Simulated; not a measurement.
# Ge6Zn6Co4, PBE: a self-consistent calculation at fixed positions

Program: an electronic-structure code (development build), plane waves with its own PAW datasets. The cell is a known structure type with other elements put in, then strained and with its atoms displaced. It was generated, and needn't be a real material.

## Input

Lengths are in Å, energies in eV and positions fractional. Keys for the starting density, mixing and convergence are left out.

```yaml
crystal:
  lattice:
    - [3.84197, 0.094759, -0.075199]
    - [1.807774, -4.44708, -0.025996]
    - [0.24665, 0.031855, -13.383496]
  atoms:
    - { symbol: Ge, position: [0.85744, 0.295319, 0.759002] }
    - { symbol: Ge, position: [0.119914, 0.704441, 0.251431] }
    - { symbol: Zn, position: [0.393415, 0.157274, 0.89224] }
    - { symbol: Zn, position: [0.578767, 0.825547, 0.393099] }
    - { symbol: Zn, position: [0.598158, 0.832711, 0.103153] }
    - { symbol: Zn, position: [0.373517, 0.212268, 0.608369] }
    - { symbol: Co, position: [0.710432, 0.605705, 0.901609] }
    - { symbol: Co, position: [0.313141, 0.387735, 0.399649] }
    - { symbol: Co, position: [0.303952, 0.386058, 0.102878] }
    - { symbol: Co, position: [0.669121, 0.595963, 0.601695] }
    - { symbol: Ge, position: [0.099673, 0.774041, 0.965868] }
    - { symbol: Ge, position: [0.882982, 0.24053, 0.473486] }
    - { symbol: Ge, position: [0.882015, 0.228422, 0.030921] }
    - { symbol: Ge, position: [0.106857, 0.718102, 0.535175] }
    - { symbol: Zn, position: [0.157505, 0.734102, 0.743484] }
    - { symbol: Zn, position: [0.85971, 0.285645, 0.257092] }
kpoints:
  mp_grid: { grid: [5, 4, 2], shift: [0.5, 0.0, 0.5] }
magnetization:
  spin_polarized: false
scf:
  occupations: { method: fermi_dirac }
  lower_state_search: "off"
hamiltonian:
  pseudopotentials: { kind: paw }
  xc: pbe
basis:
  ecutwfc: 420
```

## Result

- Free energy: -66186.0971 eV per cell, -4136.6311 eV per atom (its zero depends on the PAW datasets)
- Energy extrapolated to zero smearing: -66185.9824 eV per cell
- Valence electrons: 224
- k-points at the start of the run: 20
- Spin: not polarised

Electrons near each atom are the smooth valence density's integral over a sphere (radii in Å: Ge 1.40, Zn 1.40, Co 1.39). The spheres may overlap, only waves up to 11 Å⁻¹ are summed, and the values aren't ionic charges.

| Atom | Electrons |
|---|---|
| Ge 1 | 13.10 |
| Ge 2 | 13.07 |
| Zn 3 | 11.41 |
| Zn 4 | 11.30 |
| Zn 5 | 11.33 |
| Zn 6 | 11.42 |
| Co 7 | 17.12 |
| Co 8 | 17.12 |
| Co 9 | 16.97 |
| Co 10 | 17.28 |
| Ge 11 | 13.62 |
| Ge 12 | 13.44 |
| Ge 13 | 13.57 |
| Ge 14 | 13.61 |
| Zn 15 | 11.22 |
| Zn 16 | 11.24 |

Long-wave Fourier components of the smooth valence density, as its integral over the cell times exp(-iG·r), in electrons:

| h k l | d, Å | Re | Im |
|---|---|---|---|
| 0 0 1 | 13.376 | -0.16 | 1.06 |
| 0 0 2 | 6.688 | 28.8 | 0.69 |
| 0 1 0 | 4.490 | -36.7 | -2.33 |
| 0 0 3 | 4.459 | 1.54 | 2.10 |
| 0 1 -1 | 4.261 | 14.2 | 2.10 |
| 0 1 1 | 4.252 | 1.83 | 0.35 |
| 0 1 -2 | 3.734 | 1.43 | -4.66 |
| 0 1 2 | 3.722 | 1.03 | 3.24 |
| 1 0 0 | 3.593 | 8.69 | -0.98 |
| 1 0 1 | 3.502 | -8.80 | 3.31 |
| 1 1 0 | 3.466 | 2.86 | 0.22 |
| 1 0 -1 | 3.438 | 14.8 | 3.58 |
| 1 1 1 | 3.382 | 16.2 | 1.70 |
| 0 0 4 | 3.344 | -9.21 | -2.85 |

This state isn't known to be the ground state.
